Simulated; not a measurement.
# Hg2Cs4Se4, r2SCAN: a self-consistent calculation at fixed positions

Program: an electronic-structure code (development build), plane waves with its own PAW datasets. The cell is strained, with displaced atoms. It was generated, and needn't be a real material.

## Input

Lengths are in Å, energies in eV and positions fractional. Keys for the starting density, mixing and convergence are left out.

```yaml
crystal:
  lattice:
    - [8.301024, 0.048863, 0.181861]
    - [0.06167, 10.320591, 0.251747]
    - [0.104678, 0.114812, 4.664569]
  atoms:
    - { symbol: Hg, position: [0.511158, 0.500277, 0.010859] }
    - { symbol: Hg, position: [0.985362, 0.999393, 0.023592] }
    - { symbol: Cs, position: [0.377326, 0.834557, 0.513971] }
    - { symbol: Cs, position: [0.60438, 0.16313, 0.531128] }
    - { symbol: Cs, position: [0.901598, 0.662152, 0.473797] }
    - { symbol: Cs, position: [0.111952, 0.340631, 0.487609] }
    - { symbol: Se, position: [0.23219, 0.598821, 0.994658] }
    - { symbol: Se, position: [0.755064, 0.407949, 0.984325] }
    - { symbol: Se, position: [0.735955, 0.92284, 0.985809] }
    - { symbol: Se, position: [0.279003, 0.097303, 0.991302] }
kpoints:
  mp_grid: { grid: [2, 2, 4], shift: [0.5, 0.0, 0.0] }
magnetization:
  spin_polarized: false
scf:
  occupations: { method: gaussian, width: 0.0107 }
  lower_state_search: "off"
hamiltonian:
  pseudopotentials: { kind: paw }
  xc: r2scan
basis:
  ecutwfc: 500
```

## Result

- Free energy: -72321.3457 eV per cell, -7232.1346 eV per atom (its zero depends on the PAW datasets)
- Energy extrapolated to zero smearing: -72321.3457 eV per cell
- Valence electrons: 140
- k-points at the start of the run: 8
- Spin: not polarised

Electrons near each atom are the smooth valence density's integral over a sphere (radii in Å: Hg 1.40, Cs 1.40, Se 1.40). The spheres may overlap, only waves up to 11 Å⁻¹ are summed, and the values aren't ionic charges.

| Atom | Electrons |
|---|---|
| Hg 1 | 18.78 |
| Hg 2 | 18.73 |
| Cs 3 | 6.69 |
| Cs 4 | 6.70 |
| Cs 5 | 6.70 |
| Cs 6 | 6.69 |
| Se 7 | 15.04 |
| Se 8 | 15.26 |
| Se 9 | 15.24 |
| Se 10 | 14.97 |

Long-wave Fourier components of the smooth valence density, as its integral over the cell times exp(-iG·r), in electrons:

| h k l | d, Å | Re | Im |
|---|---|---|---|
| 0 1 0 | 10.311 | 0.54 | -0.91 |
| 1 0 0 | 8.294 | -1.46 | 2.03 |
| 1 1 0 | 6.495 | 21.3 | 3.56 |
| 1 -1 0 | 6.431 | 17.4 | -1.29 |
| 0 2 0 | 5.155 | 45.7 | -2.05 |
| 0 0 1 | 4.657 | 64.7 | 0.44 |
| 1 2 0 | 4.399 | -37.2 | 7.69 |
| 1 -2 0 | 4.359 | 35.8 | 6.30 |
| 0 1 1 | 4.324 | 1.92 | -0.63 |
| 0 1 -1 | 4.169 | -0.40 | -1.20 |
| 2 0 0 | 4.147 | -17.1 | 0.91 |
| 1 0 1 | 4.139 | -3.18 | 0.06 |
| 1 0 -1 | 3.987 | -1.02 | 6.52 |
| 1 1 1 | 3.907 | 33.3 | -0.31 |

This state isn't known to be the ground state.
